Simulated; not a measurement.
# Ga5Sr2B4, a composed functional: a self-consistent calculation at fixed positions

Program: an electronic-structure code (development build), plane waves with its own PAW datasets. The cell is a known structure type with other elements put in, then strained and with its atoms displaced. It was generated, and needn't be a real material.

## Input

Lengths are in Å, energies in eV and positions fractional. Keys for the starting density, mixing and convergence are left out.

```yaml
crystal:
  lattice:
    - [-5.834234, -0.022696, 0.038843]
    - [2.876341, 0.013344, 6.19498]
    - [2.937624, 5.381093, -0.017703]
  atoms:
    - { symbol: Ga, position: [0.257287, 0.47659, 0.477666] }
    - { symbol: Ga, position: [0.751698, 0.471043, 0.5148] }
    - { symbol: Ga, position: [0.001722, 0.996132, 0.519594] }
    - { symbol: Ga, position: [0.47675, 0.011533, 0.482283] }
    - { symbol: Ga, position: [0.484093, 0.016741, 0.006565] }
    - { symbol: Sr, position: [0.174267, 0.290535, 0.033118] }
    - { symbol: Sr, position: [0.858013, 0.716997, 0.998425] }
    - { symbol: B, position: [0.410432, 0.233593, 0.648958] }
    - { symbol: B, position: [0.799334, 0.271356, 0.288957] }
    - { symbol: B, position: [0.530766, 0.714022, 0.361539] }
    - { symbol: B, position: [0.171277, 0.771527, 0.641989] }
kpoints:
  mp_grid: { grid: [4, 3, 4], shift: [0.0, 0.5, 0.0] }
magnetization:
  spin_polarized: false
scf:
  occupations: { method: fermi_dirac, width: 0.0176 }
  lower_state_search: "off"
hamiltonian:
  pseudopotentials: { kind: paw }
  xc: { exchange: b88, correlation: lda }
basis:
  ecutwfc: 420
```

## Result

- Free energy: -26972.6506 eV per cell, -2452.0591 eV per atom (its zero depends on the PAW datasets)
- Energy extrapolated to zero smearing: -26972.6479 eV per cell
- Valence electrons: 97
- k-points at the start of the run: 26
- Spin: not polarised

Electrons near each atom are the smooth valence density's integral over a sphere (radii in Å: Ga 1.40, Sr 1.40, B 1.15). The spheres may overlap, only waves up to 11 Å⁻¹ are summed, and the values aren't ionic charges.

| Atom | Electrons |
|---|---|
| Ga 1 | 12.47 |
| Ga 2 | 12.19 |
| Ga 3 | 12.36 |
| Ga 4 | 12.07 |
| Ga 5 | 12.06 |
| Sr 6 | 8.12 |
| Sr 7 | 8.03 |
| B 8 | 2.81 |
| B 9 | 2.62 |
| B 10 | 2.59 |
| B 11 | 2.63 |

Long-wave Fourier components of the smooth valence density, as its integral over the cell times exp(-iG·r), in electrons:

| h k l | d, Å | Re | Im |
|---|---|---|---|
| 0 1 0 | 6.214 | 7.98 | -5.62 |
| 0 0 1 | 5.370 | -24.2 | -2.75 |
| 1 0 -1 | 4.771 | -2.38 | -1.76 |
| 1 0 0 | 4.746 | -6.18 | -4.24 |
| 1 -1 -1 | 4.733 | -9.05 | -2.02 |
| 1 -1 0 | 4.706 | -3.23 | -6.69 |
| 0 1 1 | 4.064 | 5.56 | 3.64 |
| 0 1 -1 | 4.061 | 9.35 | 0.64 |
| 1 1 -1 | 3.244 | -18.7 | -0.95 |
| 1 1 0 | 3.237 | -16.2 | 0.27 |
| 1 -2 -1 | 3.208 | -13.6 | -2.80 |
| 1 -2 0 | 3.199 | -15.2 | -6.64 |
| 0 2 0 | 3.107 | 30.7 | 3.49 |
| 1 0 -2 | 2.977 | -4.25 | 2.02 |

This state isn't known to be the ground state.
